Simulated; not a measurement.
# Ag8Te4, LDA: a self-consistent calculation at fixed positions

Program: an electronic-structure code (development build), plane waves with its own PAW datasets. The cell is strained, with displaced atoms. It was generated, and needn't be a real material.

## Input

Lengths are in Å, energies in eV and positions fractional. Keys for the starting density, mixing and convergence are left out.

```yaml
crystal:
  lattice:
    - [7.905322, -0.017022, -0.029972]
    - [-0.009426, 4.459214, 0.02974]
    - [3.066812, 0.043034, 7.295692]
  atoms:
    - { symbol: Ag, position: [0.651118, 0.155444, 0.368676] }
    - { symbol: Ag, position: [0.842216, 0.629088, 0.133805] }
    - { symbol: Ag, position: [0.344442, 0.848387, 0.625348] }
    - { symbol: Ag, position: [0.176743, 0.31956, 0.854781] }
    - { symbol: Ag, position: [0.332362, 0.85697, 1.8e-05] }
    - { symbol: Ag, position: [0.172934, 0.339626, 0.489743] }
    - { symbol: Ag, position: [0.658676, 0.13798, 0.007097] }
    - { symbol: Ag, position: [0.819373, 0.684661, 0.508638] }
    - { symbol: Te, position: [0.040209, 0.177281, 0.233983] }
    - { symbol: Te, position: [0.502129, 0.658498, 0.275059] }
    - { symbol: Te, position: [0.967814, 0.844659, 0.75848] }
    - { symbol: Te, position: [0.527161, 0.332085, 0.742931] }
kpoints:
  mp_grid: { grid: [3, 4, 3], shift: [0.0, 0.0, 0.0] }
magnetization:
  spin_polarized: false
scf:
  occupations: { method: fermi_dirac }
  lower_state_search: "off"
hamiltonian:
  pseudopotentials: { kind: paw }
  xc: lda
basis:
  ecutwfc: 420
```

## Result

- Free energy: -86973.1360 eV per cell, -7247.7613 eV per atom (its zero depends on the PAW datasets)
- Energy extrapolated to zero smearing: -86973.1180 eV per cell
- Valence electrons: 216
- k-points at the start of the run: 19
- Spin: not polarised

Electrons near each atom are the smooth valence density's integral over a sphere (radii in Å: Ag 1.40, Te 1.40). The spheres may overlap, only waves up to 11 Å⁻¹ are summed, and the values aren't ionic charges.

| Atom | Electrons |
|---|---|
| Ag 1 | 18.21 |
| Ag 2 | 18.21 |
| Ag 3 | 18.18 |
| Ag 4 | 18.20 |
| Ag 5 | 18.03 |
| Ag 6 | 18.04 |
| Ag 7 | 18.07 |
| Ag 8 | 18.03 |
| Te 9 | 14.17 |
| Te 10 | 14.29 |
| Te 11 | 14.15 |
| Te 12 | 14.21 |

Long-wave Fourier components of the smooth valence density, as the integral over the cell of the density times exp(-iG·r), in electrons:

| h k l | d, Å | Re | Im |
|---|---|---|---|
| 0 0 1 | 7.307 | -2.49 | -0.39 |
| 1 0 0 | 7.299 | -5.78 | 0.46 |
| 1 0 1 | 6.580 | 30.0 | -0.39 |
| 0 1 0 | 4.459 | 5.26 | -2.83 |
| 1 0 -1 | 4.389 | -34.0 | -0.52 |
| 1 0 2 | 3.926 | 0.41 | -5.25 |
| 2 0 1 | 3.922 | -7.81 | -1.12 |
| 0 1 1 | 3.829 | 10.9 | 0.68 |
| 1 -1 0 | 3.821 | -3.23 | -2.75 |
| 1 1 0 | 3.790 | -18.5 | -2.43 |
| 0 1 -1 | 3.784 | 13.3 | -7.69 |
| 1 1 1 | 3.698 | -7.95 | 0.06 |
| 1 -1 1 | 3.684 | -0.03 | -0.41 |
| 0 0 2 | 3.653 | 7.59 | 0.00 |

This state isn't known to be the ground state.
